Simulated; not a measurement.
# Te4In4Br4, r2SCAN: a self-consistent calculation at fixed positions

Program: an electronic-structure code (development build), plane waves with its own PAW datasets. The cell matches entry 1524712 of the Crystallography Open Database, at 1.002 times its volume per atom.

## Input

Lengths are in Å, energies in eV and positions fractional. Keys for the starting density, mixing and convergence are left out.

```yaml
crystal:
  lattice:
    - [7.355167, 0.0, 0.0]
    - [0.0, 7.582327, 0.0]
    - [3.485879, 0.0, 7.398117]
  atoms:
    - { symbol: Te, position: [0.7758, 0.1308, 0.4414] }
    - { symbol: Te, position: [0.7242, 0.6308, 0.0586] }
    - { symbol: Te, position: [0.2242, 0.8692, 0.5586] }
    - { symbol: Te, position: [0.2758, 0.3692, 0.9414] }
    - { symbol: In, position: [0.8575, 0.3006, 0.1181] }
    - { symbol: In, position: [0.6425, 0.8006, 0.3819] }
    - { symbol: In, position: [0.1425, 0.6994, 0.8819] }
    - { symbol: In, position: [0.3575, 0.1994, 0.6181] }
    - { symbol: Br, position: [0.767, 0.1026, 0.9163] }
    - { symbol: Br, position: [0.733, 0.6026, 0.5837] }
    - { symbol: Br, position: [0.233, 0.8974, 0.0837] }
    - { symbol: Br, position: [0.267, 0.3974, 0.4163] }
kpoints:
  mp_grid: { grid: [3, 3, 3], shift: [0.0, 0.5, 0.0] }
magnetization:
  spin_polarized: false
scf:
  occupations: { method: fermi_dirac, width: 0.063 }
  lower_state_search: "off"
hamiltonian:
  pseudopotentials: { kind: paw }
  xc: r2scan
basis:
  ecutwfc: 500
```

## Result

- Free energy: -61606.5599 eV per cell, -5133.8800 eV per atom (its zero depends on the PAW datasets)
- Energy extrapolated to zero smearing: -61606.5599 eV per cell
- Valence electrons: 144
- k-points at the start of the run: 10
- Spin: not polarised

Electrons near each atom are the smooth valence density's integral over a sphere (radii in Å: Te 1.40, In 1.40, Br 1.40). The spheres may overlap, only waves up to 11 Å⁻¹ are summed, and the values aren't ionic charges.

| Atom | Electrons |
|---|---|
| Te 1 | 14.13 |
| Te 2 | 14.13 |
| Te 3 | 14.13 |
| Te 4 | 14.13 |
| In 5 | 11.44 |
| In 6 | 11.44 |
| In 7 | 11.44 |
| In 8 | 11.44 |
| Br 9 | 6.10 |
| Br 10 | 6.10 |
| Br 11 | 6.10 |
| Br 12 | 6.10 |

Long-wave Fourier components of the smooth valence density, as the integral over the cell of the density times exp(-iG·r), in electrons:

| h k l | d, Å | Re | Im |
|---|---|---|---|
| 1 0 1 | 6.518 | 46.2 | 0.00 |
| 0 1 1 | 5.295 | -28.3 | 0.00 |
| 0 1 -1 | 5.295 | -28.3 | 0.00 |
| 1 1 0 | 5.001 | -0.61 | 0.00 |
| 1 -1 0 | 5.001 | -0.61 | 0.00 |
| 1 1 1 | 4.943 | -19.5 | 0.00 |
| 1 -1 1 | 4.943 | 19.5 | 0.00 |
| 1 0 -1 | 4.146 | -15.8 | 0.00 |
| 0 2 0 | 3.791 | -27.5 | 0.00 |
| 0 0 2 | 3.699 | 43.6 | 0.00 |
| 1 1 -1 | 3.638 | 12.8 | 0.00 |
| 1 -1 -1 | 3.638 | -12.8 | 0.00 |
| 1 1 2 | 3.571 | -34.8 | 0.00 |
| 1 -1 2 | 3.571 | -34.8 | 0.00 |

This state isn't known to be the ground state.
